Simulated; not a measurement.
# CoS4Ta2, PBE: a self-consistent calculation at fixed positions

Program: an electronic-structure code (development build), plane waves with its own PAW datasets. The cell is a known structure type with other elements put in, then strained and with its atoms displaced. It was generated, and needn't be a real material.

## Input

Lengths are in Å, energies in eV and positions fractional. Keys for the starting density, mixing and convergence are left out.

```yaml
crystal:
  lattice:
    - [0.008577, 3.394455, 0.024558]
    - [3.772084, -1.648872, 5.329491]
    - [2.923097, -0.031224, -5.348385]
  atoms:
    - { symbol: Co, position: [0.031242, 0.005292, 0.005995] }
    - { symbol: S, position: [0.348323, 0.723397, 0.036752] }
    - { symbol: S, position: [0.674244, 0.278746, 0.971162] }
    - { symbol: S, position: [0.088784, 0.188474, 0.439606] }
    - { symbol: S, position: [0.872465, 0.799323, 0.58324] }
    - { symbol: Ta, position: [0.25203, 0.510023, 0.298783] }
    - { symbol: Ta, position: [0.765836, 0.497465, 0.712942] }
kpoints:
  mp_grid: { grid: [6, 3, 4], shift: [0.0, 0.0, 0.5] }
magnetization:
  spin_polarized: false
scf:
  occupations: { method: fermi_dirac }
  lower_state_search: "off"
hamiltonian:
  pseudopotentials: { kind: paw }
  xc: pbe
basis:
  ecutwfc: 420
```

## Result

- Free energy: -28603.9623 eV per cell, -4086.2803 eV per atom (its zero depends on the PAW datasets)
- Energy extrapolated to zero smearing: -28603.8678 eV per cell
- Valence electrons: 67
- k-points at the start of the run: 36
- Spin: not polarised

Electrons near each atom are the smooth valence density's integral over a sphere (radii in Å: Co 1.39, S 1.32, Ta 1.40). The spheres may overlap, only waves up to 11 Å⁻¹ are summed, and the values aren't ionic charges.

| Atom | Electrons |
|---|---|
| Co 1 | 16.55 |
| S 2 | 5.49 |
| S 3 | 5.49 |
| S 4 | 5.39 |
| S 5 | 5.51 |
| Ta 6 | 11.19 |
| Ta 7 | 11.25 |

Long-wave Fourier components of the smooth valence density, as its integral over the cell times exp(-iG·r), in electrons:

| h k l | d, Å | Re | Im |
|---|---|---|---|
| 0 1 0 | 5.875 | -3.98 | 0.11 |
| 0 0 1 | 5.474 | 10.5 | 0.00 |
| 0 1 -1 | 5.345 | 17.5 | 0.18 |
| 0 1 1 | 3.339 | 13.4 | -1.07 |
| 1 0 0 | 3.271 | 15.0 | -1.81 |
| 0 2 -1 | 3.252 | 10.9 | 0.45 |
| 1 -1 0 | 3.251 | 12.3 | -1.40 |
| 0 1 -2 | 3.046 | 18.5 | 0.47 |
| 1 0 -1 | 2.978 | 20.8 | -2.57 |
| 1 -1 1 | 2.952 | 19.0 | -3.10 |
| 0 2 0 | 2.938 | 16.5 | -1.68 |
| 0 0 2 | 2.737 | 8.81 | -0.78 |
| 0 2 -2 | 2.672 | -5.06 | -1.15 |
| 1 0 1 | 2.663 | -6.14 | -1.66 |

This state isn't known to be the ground state.
